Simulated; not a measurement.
# LaGa6, r2SCAN: a self-consistent calculation at fixed positions

Program: an electronic-structure code (development build), plane waves with its own PAW datasets. The cell is a known structure type with other elements put in, at an estimated volume. It was generated, and needn't be a real material.

## Input

Lengths are in Å, energies in eV and positions fractional. Keys for the starting density, mixing and convergence are left out.

```yaml
crystal:
  lattice:
    - [5.209599, 0.0, 0.0]
    - [0.0, 5.209599, 0.0]
    - [0.0, 0.0, 5.209599]
  atoms:
    - { symbol: La, position: [0.0, 0.0, 0.0] }
    - { symbol: Ga, position: [0.5, 0.5, 0.2021] }
    - { symbol: Ga, position: [0.5, 0.5, 0.7979] }
    - { symbol: Ga, position: [0.2021, 0.5, 0.5] }
    - { symbol: Ga, position: [0.7979, 0.5, 0.5] }
    - { symbol: Ga, position: [0.5, 0.2021, 0.5] }
    - { symbol: Ga, position: [0.5, 0.7979, 0.5] }
kpoints:
  mp_grid: { grid: [4, 4, 4], shift: [0.5, 0.5, 0.5] }
magnetization:
  spin_polarized: false
scf:
  occupations: { method: fermi_dirac }
  lower_state_search: "off"
hamiltonian:
  pseudopotentials: { kind: paw }
  xc: r2scan
basis:
  ecutwfc: 500
```

## Result

- Free energy: -29000.0020 eV per cell, -4142.8574 eV per atom (its zero depends on the PAW datasets)
- Energy extrapolated to zero smearing: -28999.9564 eV per cell
- Valence electrons: 89
- k-points at the start of the run: 4
- Spin: not polarised

Electrons near each atom are the smooth valence density's integral over a sphere (radii in Å: La 1.40, Ga 1.40). The spheres may overlap, only waves up to 11 Å⁻¹ are summed, and the values aren't ionic charges.

| Atom | Electrons |
|---|---|
| La 1 | 8.12 |
| Ga 2 | 13.22 |
| Ga 3 | 13.22 |
| Ga 4 | 13.22 |
| Ga 5 | 13.22 |
| Ga 6 | 13.22 |
| Ga 7 | 13.22 |

Long-wave Fourier components of the smooth valence density, as its integral over the cell times exp(-iG·r), in electrons:

| h k l | d, Å | Re | Im |
|---|---|---|---|
| 0 0 1 | 5.210 | -31.3 | 0.00 |
| 0 1 0 | 5.210 | -31.3 | 0.00 |
| 1 0 0 | 5.210 | -31.3 | 0.00 |
| 0 1 1 | 3.684 | 13.4 | 0.00 |
| 0 1 -1 | 3.684 | 13.4 | 0.00 |
| 1 0 1 | 3.684 | 13.4 | 0.00 |
| 1 0 -1 | 3.684 | 13.4 | 0.00 |
| 1 1 0 | 3.684 | 13.4 | 0.00 |
| 1 -1 0 | 3.684 | 13.4 | 0.00 |
| 1 1 1 | 3.008 | 20.3 | 0.00 |
| 1 1 -1 | 3.008 | 20.3 | 0.00 |
| 1 -1 1 | 3.008 | 20.3 | 0.00 |
| 1 -1 -1 | 3.008 | 20.3 | 0.00 |
| 0 0 2 | 2.605 | 22.8 | 0.00 |

This state isn't known to be the ground state.
